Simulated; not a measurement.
# Si2Gd, PBE0: a self-consistent calculation at fixed positions

Program: an electronic-structure code (development build), plane waves with its own PAW datasets. The cell is a known structure type with other elements put in, at an estimated volume. It was generated, and needn't be a real material.

## Input

Lengths are in Å, energies in eV and positions fractional. Keys for the starting density, mixing and convergence are left out.

```yaml
crystal:
  lattice:
    - [3.916388, 0.0, 0.0]
    - [-1.958194, 3.391695, 0.0]
    - [0.0, 0.0, 4.212929]
  atoms:
    - { symbol: Si, position: [0.3333, 0.6667, 0.5] }
    - { symbol: Si, position: [0.6666, 0.3333, 0.5] }
    - { symbol: Gd, position: [0.0, 0.0, 0.0] }
kpoints:
  mp_grid: { grid: [3, 3, 3], shift: [0, 0, 0] }
magnetization:
  spin_polarized: false
scf:
  occupations: { method: methfessel_paxton, width: 0.0887 }
hamiltonian:
  pseudopotentials: { kind: paw }
  xc: pbe0
basis:
  ecutwfc: 420
```

## Result

The hybrid ran on the mesh above. Its free energy and density were then corrected to a 5×5×4 mesh, by adding the change that a PBE run showed between the two meshes.

- Free energy: -10598.3016 eV per cell, -3532.7672 eV per atom (its zero depends on the PAW datasets)
- Valence electrons: 26
- Spin: not polarised

Electrons near each atom are the smooth valence density's integral over a sphere (radii in Å: Si 1.40, Gd 1.40). The spheres may overlap, only waves up to 11 Å⁻¹ are summed, and the values aren't ionic charges.

| Atom | Electrons |
|---|---|
| Si 1 | 3.78 |
| Si 2 | 3.78 |
| Gd 3 | 16.00 |

Long-wave Fourier components of the smooth valence density, as its integral over the cell times exp(-iG·r), in electrons:

| h k l | d, Å | Re | Im |
|---|---|---|---|
| 0 0 1 | 4.213 | 9.16 | 0.00 |
| 0 1 0 | 3.392 | 10.2 | 0.00 |
| 1 0 0 | 3.392 | 10.2 | 0.00 |
| 1 -1 0 | 3.392 | 10.2 | 0.00 |
| 0 1 1 | 2.642 | 10.1 | 0.00 |
| 0 1 -1 | 2.642 | 10.1 | 0.00 |
| 1 0 1 | 2.642 | 10.1 | 0.00 |
| 1 0 -1 | 2.642 | 10.1 | 0.00 |
| 1 -1 1 | 2.642 | 10.1 | 0.00 |
| 1 -1 -1 | 2.642 | 10.1 | 0.00 |
| 0 0 2 | 2.107 | 7.38 | 0.00 |
| 1 1 0 | 1.958 | 6.39 | 0.00 |
| 1 -2 0 | 1.958 | 6.39 | 0.00 |
| 2 -1 0 | 1.958 | 6.40 | 0.00 |

A later search on this cell and these settings reached a lower state, so the state above isn't the ground state.
